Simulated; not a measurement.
# Ca6Te6, a composed functional: a self-consistent calculation at fixed positions

Program: an electronic-structure code (development build), plane waves with its own PAW datasets. The cell is a slab in vacuum. It was generated, and needn't be a real material.

## Input

Lengths are in Å, energies in eV and positions fractional. Keys for the starting density, mixing and convergence are left out.

```yaml
crystal:
  lattice:
    - [4.515997, 0.0, 0.0]
    - [2.197598, -4.217074, 0.0]
    - [0.0, 0.0, 37.15658048]
  atoms:
    - { symbol: Ca, position: [0.239646, 0.252782, 0.2778127] }
    - { symbol: Ca, position: [0.566304, 0.580964, 0.37732702] }
    - { symbol: Ca, position: [0.881979, 0.913119, 0.47545001] }
    - { symbol: Ca, position: [0.202263, 0.242106, 0.57322817] }
    - { symbol: Ca, position: [0.518879, 0.594427, 0.67371442] }
    - { symbol: Ca, position: [0.848985, 0.91258, 0.77123837] }
    - { symbol: Te, position: [0.567626, 0.588065, 0.22876163] }
    - { symbol: Te, position: [0.896226, 0.918498, 0.3275021] }
    - { symbol: Te, position: [0.229909, 0.245902, 0.42716878] }
    - { symbol: Te, position: [0.548171, 0.572669, 0.52515705] }
    - { symbol: Te, position: [0.876707, 0.915648, 0.62310682] }
    - { symbol: Te, position: [0.173359, 0.244683, 0.72307823] }
kpoints:
  mp_grid: { grid: [5, 4, 1], shift: [0.5, 0.0, 0.0] }
magnetization:
  spin_polarized: false
scf:
  occupations: { method: fermi_dirac }
  lower_state_search: "off"
hamiltonian:
  pseudopotentials: { kind: paw }
  xc: { exchange: r2scan, correlation: pbesol }
efield:
  axis: 3
  dipole_correction: true
basis:
  ecutwfc: 500
```

## Result

- Free energy: -52996.1861 eV per cell, -4416.3488 eV per atom (its zero depends on the PAW datasets)
- Energy extrapolated to zero smearing: -52996.0886 eV per cell
- Valence electrons: 156
- k-points at the start of the run: 11
- Spin: not polarised

Electrons near each atom are the smooth valence density's integral over a sphere (radii in Å: Ca 1.40, Te 1.40). The spheres may overlap, only waves up to 11 Å⁻¹ are summed, and the values aren't ionic charges.

| Atom | Electrons |
|---|---|
| Ca 1 | 8.30 |
| Ca 2 | 8.28 |
| Ca 3 | 8.29 |
| Ca 4 | 8.30 |
| Ca 5 | 8.29 |
| Ca 6 | 8.24 |
| Te 7 | 14.00 |
| Te 8 | 14.21 |
| Te 9 | 14.23 |
| Te 10 | 14.23 |
| Te 11 | 14.22 |
| Te 12 | 14.23 |

Long-wave Fourier components of the smooth valence density, as its integral over the cell times exp(-iG·r), in electrons:

| h k l | d, Å | Re | Im |
|---|---|---|---|
| 0 0 1 | 37.157 | -80.3 | -2.76 |
| 0 0 2 | 18.578 | -22.6 | -1.66 |
| 0 0 3 | 12.386 | 17.1 | 2.00 |
| 0 0 4 | 9.289 | 19.9 | 3.15 |
| 0 0 5 | 7.431 | -2.24 | -0.05 |
| 0 0 6 | 6.193 | -14.4 | -4.66 |
| 0 0 7 | 5.308 | -4.40 | -3.28 |
| 0 0 8 | 4.645 | 7.64 | 6.35 |
| 0 1 0 | 4.217 | 0.84 | 0.05 |
| 0 1 1 | 4.190 | 3.28 | 12.2 |
| 0 1 -1 | 4.190 | -6.77 | -9.42 |
| 0 0 9 | 4.128 | 8.84 | 12.4 |
| 0 1 2 | 4.112 | 1.78 | 5.99 |
| 0 1 -2 | 4.112 | -7.51 | -5.98 |

This state isn't known to be the ground state.
